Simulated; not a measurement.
# C2LuP2Mg2Pt6, r2SCAN: a self-consistent calculation at fixed positions

Program: an electronic-structure code (development build), plane waves with its own PAW datasets. The cell is a stack of two films. It was generated, and needn't be a real material.

## Input

Lengths are in Å, energies in eV and positions fractional. Keys for the starting density, mixing and convergence are left out.

```yaml
crystal:
  lattice:
    - [3.813135, 0.004367, 0.010904]
    - [0.004461, 3.74001, 0.085856]
    - [0.03817, 0.294209, 12.878659]
  atoms:
    - { symbol: C, position: [0.158243, 0.540039, 0.122689] }
    - { symbol: C, position: [0.689044, 0.055741, 0.131904] }
    - { symbol: Lu, position: [0.679959, 0.583158, 0.282491] }
    - { symbol: P, position: [0.641018, 0.552332, 0.043931] }
    - { symbol: P, position: [0.149433, 0.068786, 0.215586] }
    - { symbol: Mg, position: [0.048595, 0.941934, 0.595553] }
    - { symbol: Mg, position: [0.072439, 0.937539, 0.891372] }
    - { symbol: Pt, position: [0.074339, 0.416838, 0.447338] }
    - { symbol: Pt, position: [0.053232, 0.448956, 0.739398] }
    - { symbol: Pt, position: [0.581436, 0.939302, 0.450977] }
    - { symbol: Pt, position: [0.531505, 0.936877, 0.746897] }
    - { symbol: Pt, position: [0.568198, 0.427633, 0.602547] }
    - { symbol: Pt, position: [0.545692, 0.429752, 0.887861] }
kpoints:
  mp_grid: { grid: [5, 5, 2], shift: [0.5, 0.5, 0.5] }
magnetization:
  spin_polarized: false
scf:
  occupations: { method: cold, width: 0.1007 }
  lower_state_search: "off"
hamiltonian:
  pseudopotentials: { kind: paw }
  xc: r2scan
basis:
  ecutwfc: 500
```

## Result

- Free energy: -95837.3663 eV per cell, -7372.1051 eV per atom (its zero depends on the PAW datasets)
- Energy extrapolated to zero smearing: -95837.3629 eV per cell
- Valence electrons: 171
- k-points at the start of the run: 25
- Spin: not polarised

Electrons near each atom are the smooth valence density's integral over a sphere (radii in Å: C 1.06, Lu 1.40, P 1.39, Mg 1.40, Pt 1.40). The spheres may overlap, only waves up to 11 Å⁻¹ are summed, and the values aren't ionic charges.

| Atom | Electrons |
|---|---|
| C 1 | 3.54 |
| C 2 | 3.56 |
| Lu 3 | 23.11 |
| P 4 | 5.11 |
| P 5 | 4.80 |
| Mg 6 | 9.73 |
| Mg 7 | 9.37 |
| Pt 8 | 17.27 |
| Pt 9 | 17.47 |
| Pt 10 | 17.31 |
| Pt 11 | 17.49 |
| Pt 12 | 17.43 |
| Pt 13 | 17.55 |

Long-wave Fourier components of the smooth valence density, as its integral over the cell times exp(-iG·r), in electrons:

| h k l | d, Å | Re | Im |
|---|---|---|---|
| 0 0 1 | 12.868 | -29.8 | 22.1 |
| 0 0 2 | 6.434 | -15.2 | 15.4 |
| 0 0 3 | 4.290 | -9.11 | 2.52 |
| 1 0 0 | 3.813 | -17.8 | 19.8 |
| 0 1 0 | 3.737 | -25.1 | 2.96 |
| 1 0 1 | 3.662 | 14.6 | -4.98 |
| 1 0 -1 | 3.650 | -16.1 | -4.11 |
| 0 1 1 | 3.634 | 11.3 | 8.90 |
| 0 1 -1 | 3.546 | -8.97 | -8.22 |
| 0 1 2 | 3.298 | 7.53 | -14.5 |
| 1 0 2 | 3.289 | 0.26 | -14.7 |
| 1 0 -2 | 3.272 | 8.48 | -5.11 |
| 0 0 4 | 3.217 | 5.82 | 8.60 |
| 0 1 -2 | 3.169 | 14.2 | -4.56 |

This state isn't known to be the ground state.
